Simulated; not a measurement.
# Sb2P2O10, r2SCAN: a self-consistent calculation at fixed positions

Program: an electronic-structure code (development build), plane waves with its own PAW datasets. The cell is strained, with displaced atoms. It was generated, and needn't be a real material.

## Input

Lengths are in Å, energies in eV and positions fractional. Keys for the starting density, mixing and convergence are left out.

```yaml
crystal:
  lattice:
    - [3.500345, 3.968288, 0.045306]
    - [3.47541, -3.947207, -0.175257]
    - [3.28273, -0.164477, -6.548709]
  atoms:
    - { symbol: Sb, position: [0.008426, 0.958513, 0.019381] }
    - { symbol: Sb, position: [0.983146, 0.961335, 0.510465] }
    - { symbol: P, position: [0.328516, 0.683517, 0.739652] }
    - { symbol: P, position: [0.678102, 0.311778, 0.266859] }
    - { symbol: O, position: [0.841685, 0.312192, 0.388282] }
    - { symbol: O, position: [0.672416, 0.167568, 0.118062] }
    - { symbol: O, position: [0.109912, 0.705214, 0.639922] }
    - { symbol: O, position: [0.316737, 0.862476, 0.891508] }
    - { symbol: O, position: [0.608688, 0.770711, 0.616108] }
    - { symbol: O, position: [0.248912, 0.372623, 0.898525] }
    - { symbol: O, position: [0.347332, 0.24427, 0.422399] }
    - { symbol: O, position: [0.750618, 0.625735, 0.108682] }
    - { symbol: O, position: [0.90763, 0.097886, 0.743301] }
    - { symbol: O, position: [0.083253, 0.895731, 0.240684] }
kpoints:
  mp_grid: { grid: [4, 4, 3], shift: [0.5, 0.5, 0.0] }
magnetization:
  spin_polarized: false
scf:
  occupations: { method: methfessel_paxton, width: 0.118 }
  lower_state_search: "off"
hamiltonian:
  pseudopotentials: { kind: paw }
  xc: r2scan
basis:
  ecutwfc: 500
```

## Result

- Free energy: -20197.4615 eV per cell, -1442.6758 eV per atom (its zero depends on the PAW datasets)
- Energy extrapolated to zero smearing: -20197.4615 eV per cell
- Valence electrons: 100
- k-points at the start of the run: 24
- Spin: not polarised

Electrons near each atom are the smooth valence density's integral over a sphere (radii in Å: Sb 1.40, P 1.39, O 0.95). The spheres may overlap, only waves up to 11 Å⁻¹ are summed, and the values aren't ionic charges.

| Atom | Electrons |
|---|---|
| Sb 1 | 14.31 |
| Sb 2 | 14.21 |
| P 3 | 9.57 |
| P 4 | 9.57 |
| O 5 | 6.08 |
| O 6 | 5.87 |
| O 7 | 6.19 |
| O 8 | 5.90 |
| O 9 | 6.14 |
| O 10 | 5.90 |
| O 11 | 5.77 |
| O 12 | 6.01 |
| O 13 | 5.67 |
| O 14 | 5.93 |

Long-wave Fourier components of the smooth valence density, as the integral over the cell of the density times exp(-iG·r), in electrons:

| h k l | d, Å | Re | Im |
|---|---|---|---|
| 0 0 1 | 6.479 | -0.05 | 0.70 |
| 1 0 0 | 4.941 | 24.6 | 0.81 |
| 0 1 1 | 4.886 | -12.4 | 2.27 |
| 0 1 0 | 4.796 | 24.5 | 5.06 |
| 1 0 1 | 4.785 | 11.2 | -3.00 |
| 1 -1 0 | 3.953 | 15.7 | -6.43 |
| 1 1 1 | 3.488 | 0.93 | -2.77 |
| 1 -1 -1 | 3.460 | 15.9 | -2.06 |
| 1 0 -1 | 3.412 | -12.9 | -1.60 |
| 0 1 2 | 3.372 | 28.7 | -3.63 |
| 1 -1 1 | 3.295 | -17.4 | -2.55 |
| 0 1 -1 | 3.285 | 10.4 | 0.80 |
| 1 0 2 | 3.261 | 24.9 | -4.97 |
| 0 0 2 | 3.240 | 11.7 | -5.17 |

This state isn't known to be the ground state.
